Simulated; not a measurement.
# Al2C2Mg, a composed functional: a self-consistent calculation at fixed positions

Program: an electronic-structure code (development build), plane waves with its own PAW datasets. The cell matches entry 4030910 of the Crystallography Open Database, at 1.028 times its volume per atom.

## Input

Lengths are in Å, energies in eV and positions fractional. Keys for the starting density, mixing and convergence are left out.

```yaml
crystal:
  lattice:
    - [3.408793, 0.0, 0.0]
    - [-1.704397, 2.952104, 0.0]
    - [0.0, 0.0, 5.871765]
  atoms:
    - { symbol: Al, position: [0.33333, 0.66667, 0.3773] }
    - { symbol: Al, position: [0.66667, 0.33333, 0.6227] }
    - { symbol: C, position: [0.33333, 0.66667, 0.7346] }
    - { symbol: C, position: [0.66667, 0.33333, 0.2654] }
    - { symbol: Mg, position: [0.0, 0.0, 0.0] }
kpoints:
  mp_grid: { grid: [4, 4, 2], shift: [0, 0, 0] }
magnetization:
  spin_polarized: false
scf:
  occupations: { method: methfessel_paxton, width: 0.0139 }
hamiltonian:
  pseudopotentials: { kind: paw }
  xc: { exchange: pbesol, correlation: pbesol, exx: { coeff: 0.378 } }
basis:
  ecutwfc: 420
```

## Result

The hybrid ran on the mesh above. Its free energy and density were then corrected to a 6×6×3 mesh, by adding the change that a PBEsol run showed between the two meshes.

- Free energy: -3477.6539 eV per cell, -695.5308 eV per atom (its zero depends on the PAW datasets)
- Valence electrons: 24
- k-points at the start of the run: 8
- Spin: not polarised

Electrons near each atom are the smooth valence density's integral over a sphere (radii in Å: Al 1.40, C 1.06, Mg 1.40). The spheres may overlap, only waves up to 11 Å⁻¹ are summed, and the values aren't ionic charges.

| Atom | Electrons |
|---|---|
| Al 1 | 2.98 |
| Al 2 | 2.98 |
| C 3 | 3.88 |
| C 4 | 3.88 |
| Mg 5 | 8.95 |

Long-wave Fourier components of the smooth valence density, as its integral over the cell times exp(-iG·r), in electrons:

| h k l | d, Å | Re | Im |
|---|---|---|---|
| 0 0 1 | 5.872 | 5.35 | 0.00 |
| 0 1 0 | 2.952 | 4.06 | 0.00 |
| 1 0 0 | 2.952 | 4.06 | 0.00 |
| 1 -1 0 | 2.952 | 4.06 | 0.00 |
| 0 0 2 | 2.936 | 2.22 | 0.00 |
| 1 0 1 | 2.638 | 10.5 | 0.00 |
| 1 0 -1 | 2.638 | 3.73 | 0.00 |
| 1 -1 1 | 2.638 | 3.73 | 0.00 |
| 1 -1 -1 | 2.638 | 10.5 | 0.00 |
| 0 1 1 | 2.638 | 3.73 | 0.00 |
| 0 1 -1 | 2.638 | 10.5 | 0.00 |
| 0 1 2 | 2.082 | 7.70 | 0.00 |
| 0 1 -2 | 2.082 | 6.52 | 0.00 |
| 1 0 2 | 2.082 | 6.52 | 0.00 |

This state isn't known to be the ground state.
